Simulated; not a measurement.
# CoCl2O2H4Ru3LuB2, RPBE: a self-consistent calculation at fixed positions

Program: an electronic-structure code (development build), plane waves with its own PAW datasets. The cell is a stack of two films. It was generated, and needn't be a real material.

## Input

Lengths are in Å, energies in eV and positions fractional. Keys for the starting density, mixing and convergence are left out.

```yaml
crystal:
  lattice:
    - [5.68948, 0.028639, -0.089132]
    - [0.139992, -3.360199, 0.028572]
    - [-0.181825, -0.106489, 11.704351]
  atoms:
    - { symbol: Co, position: [0.860206, 0.711587, 0.481226] }
    - { symbol: Cl, position: [0.212515, 0.023362, 0.065165] }
    - { symbol: Cl, position: [0.654498, 0.221741, 0.341866] }
    - { symbol: O, position: [0.107435, 0.672818, 0.340119] }
    - { symbol: O, position: [0.749746, 0.549984, 0.061986] }
    - { symbol: H, position: [0.294086, 0.498084, 0.345209] }
    - { symbol: H, position: [0.15215, 0.837642, 0.279073] }
    - { symbol: H, position: [0.59354, 0.810249, 0.066794] }
    - { symbol: H, position: [0.73251, 0.443013, 0.132709] }
    - { symbol: Ru, position: [0.864841, 0.210657, 0.838456] }
    - { symbol: Ru, position: [0.628874, 0.177688, 0.647264] }
    - { symbol: Ru, position: [0.365148, 0.205636, 0.853942] }
    - { symbol: Lu, position: [0.125957, 0.761855, 0.644522] }
    - { symbol: B, position: [0.624147, 0.719076, 0.770536] }
    - { symbol: B, position: [0.124429, 0.676241, 0.916672] }
kpoints:
  mp_grid: { grid: [3, 5, 2], shift: [0.0, 0.0, 0.5] }
magnetization:
  spin_polarized: false
scf:
  occupations: { method: fermi_dirac }
  lower_state_search: "off"
hamiltonian:
  pseudopotentials: { kind: paw }
  xc: rpbe
basis:
  ecutwfc: 420
```

## Result

- Free energy: -41212.5323 eV per cell, -2747.5022 eV per atom (its zero depends on the PAW datasets)
- Energy extrapolated to zero smearing: -41212.3292 eV per cell
- Valence electrons: 126
- k-points at the start of the run: 15
- Spin: not polarised

Electrons near each atom are the smooth valence density's integral over a sphere (radii in Å: Co 1.39, Cl 1.28, O 0.95, H 0.66, Ru 1.40, Lu 1.40, B 1.15). The spheres may overlap, only waves up to 11 Å⁻¹ are summed, and the values aren't ionic charges.

| Atom | Electrons |
|---|---|
| Co 1 | 16.26 |
| Cl 2 | 6.17 |
| Cl 3 | 6.17 |
| O 4 | 5.85 |
| O 5 | 5.84 |
| H 6 | 0.64 |
| H 7 | 1.12 |
| H 8 | 0.61 |
| H 9 | 1.23 |
| Ru 10 | 15.06 |
| Ru 11 | 15.03 |
| Ru 12 | 14.99 |
| Lu 13 | 22.86 |
| B 14 | 2.78 |
| B 15 | 2.51 |

Long-wave Fourier components of the smooth valence density, as its integral over the cell times exp(-iG·r), in electrons:

| h k l | d, Å | Re | Im |
|---|---|---|---|
| 0 0 1 | 11.699 | -14.7 | 40.7 |
| 0 0 2 | 5.849 | -2.53 | -0.85 |
| 1 0 0 | 5.684 | 17.7 | 7.46 |
| 1 0 -1 | 5.178 | -17.8 | -10.7 |
| 1 0 1 | 5.049 | -8.14 | -7.26 |
| 1 0 -2 | 4.143 | 13.0 | 11.9 |
| 1 0 2 | 4.013 | 2.62 | 6.78 |
| 0 0 3 | 3.900 | 6.33 | 1.58 |
| 0 1 0 | 3.360 | 4.58 | 6.11 |
| 1 0 -3 | 3.264 | -13.4 | -15.0 |
| 0 1 1 | 3.245 | 12.3 | -16.2 |
| 0 1 -1 | 3.214 | -7.94 | -37.6 |
| 1 0 3 | 3.169 | 10.1 | -15.3 |
| 1 1 0 | 2.941 | 7.11 | 24.0 |

This state isn't known to be the ground state.
